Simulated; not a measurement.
# Gd4S6, PBE +U: a self-consistent calculation at fixed positions

Program: an electronic-structure code (development build), plane waves with its own PAW datasets. The cell is a known structure type with other elements put in, at an estimated volume. It was generated, and needn't be a real material. It carries a charge of -2 e.

## Input

Lengths are in Å, energies in eV and positions fractional. Keys for the starting density, mixing and convergence are left out.

```yaml
crystal:
  lattice:
    - [7.03042815, 0.0, 0.0]
    - [-3.51521408, 6.08852899, 0.0]
    - [-3.51521408, 2.02950595, 6.31436904]
  atoms:
    - { symbol: Gd, position: [0.35007, 0.64993, 0.05021], spin: -7.0 }
    - { symbol: Gd, position: [0.14993, 0.85007, 0.44979], spin: -7.0 }
    - { symbol: Gd, position: [0.64993, 0.35007, 0.94979], spin: -7.0 }
    - { symbol: Gd, position: [0.85007, 0.14993, 0.55021], spin: -7.0 }
    - { symbol: S, position: [0.5526, 0.75, 0.75] }
    - { symbol: S, position: [0.25, 0.0526, 0.75] }
    - { symbol: S, position: [0.9474, 0.4474, 0.75] }
    - { symbol: S, position: [0.4474, 0.25, 0.25] }
    - { symbol: S, position: [0.75, 0.9474, 0.25] }
    - { symbol: S, position: [0.0526, 0.5526, 0.25] }
kpoints:
  mp_grid: { grid: [3, 3, 3], shift: [0.0, 0.0, 0.5] }
magnetization:
  spin_polarized: true
scf:
  occupations: { method: fermi_dirac }
  lower_state_search: "off"
hamiltonian:
  pseudopotentials: { kind: paw }
  xc: pbe
  hubbard:
    projectors: all-electron-ortho-atomic
    sites: [{ species: Gd, l: f, u_eff: 4.92 }]
total_charge: -2
basis:
  ecutwfc: 420
```

## Result

- Free energy: -42742.4083 eV per cell, -4274.2408 eV per atom (its zero depends on the PAW datasets)
- Valence electrons: 110
- Spin: collinear
- Total spin moment of the cell: about -29.7 μB

Electrons near each atom are the smooth valence density's integral over a sphere (radii in Å: Gd 1.40, S 1.32). The spheres may overlap, only waves up to 11 Å⁻¹ are summed, and the values aren't ionic charges. The spin moments are the program's own, from other spheres that don't overlap.

| Atom | Electrons | Spin moment, μB |
|---|---|---|
| Gd 1 | 15.75 | -7.12 |
| Gd 2 | 15.75 | -7.12 |
| Gd 3 | 15.75 | -7.12 |
| Gd 4 | 15.75 | -7.12 |
| S 5 | 5.46 | 0.03 |
| S 6 | 5.46 | 0.03 |
| S 7 | 5.46 | 0.03 |
| S 8 | 5.46 | 0.03 |
| S 9 | 5.46 | 0.03 |
| S 10 | 5.46 | 0.03 |

Long-wave Fourier components of the smooth valence density, as the integral over the cell of the density times exp(-iG·r), in electrons:

| h k l | d, Å | Re | Im |
|---|---|---|---|
| 0 1 1 | 5.122 | -21.0 | 0.00 |
| 1 0 -1 | 5.122 | -21.0 | 0.00 |
| 1 -1 0 | 5.122 | -21.0 | 0.00 |
| 0 1 -1 | 3.738 | -36.9 | 0.00 |
| 1 0 1 | 3.738 | -36.9 | 0.00 |
| 1 -1 -2 | 3.738 | -36.9 | 0.00 |
| 2 -1 -1 | 3.515 | 37.1 | 0.00 |
| 1 1 0 | 3.515 | 37.1 | 0.00 |
| 1 -2 -1 | 3.515 | 37.1 | 0.00 |
| 0 0 2 | 3.157 | 17.4 | 0.00 |
| 1 1 1 | 3.071 | 14.1 | 0.00 |
| 1 1 -1 | 3.071 | -14.1 | 0.00 |
| 2 -1 0 | 3.071 | -14.1 | 0.00 |
| 1 -2 0 | 3.071 | 14.1 | 0.00 |

This state isn't known to be the ground state.
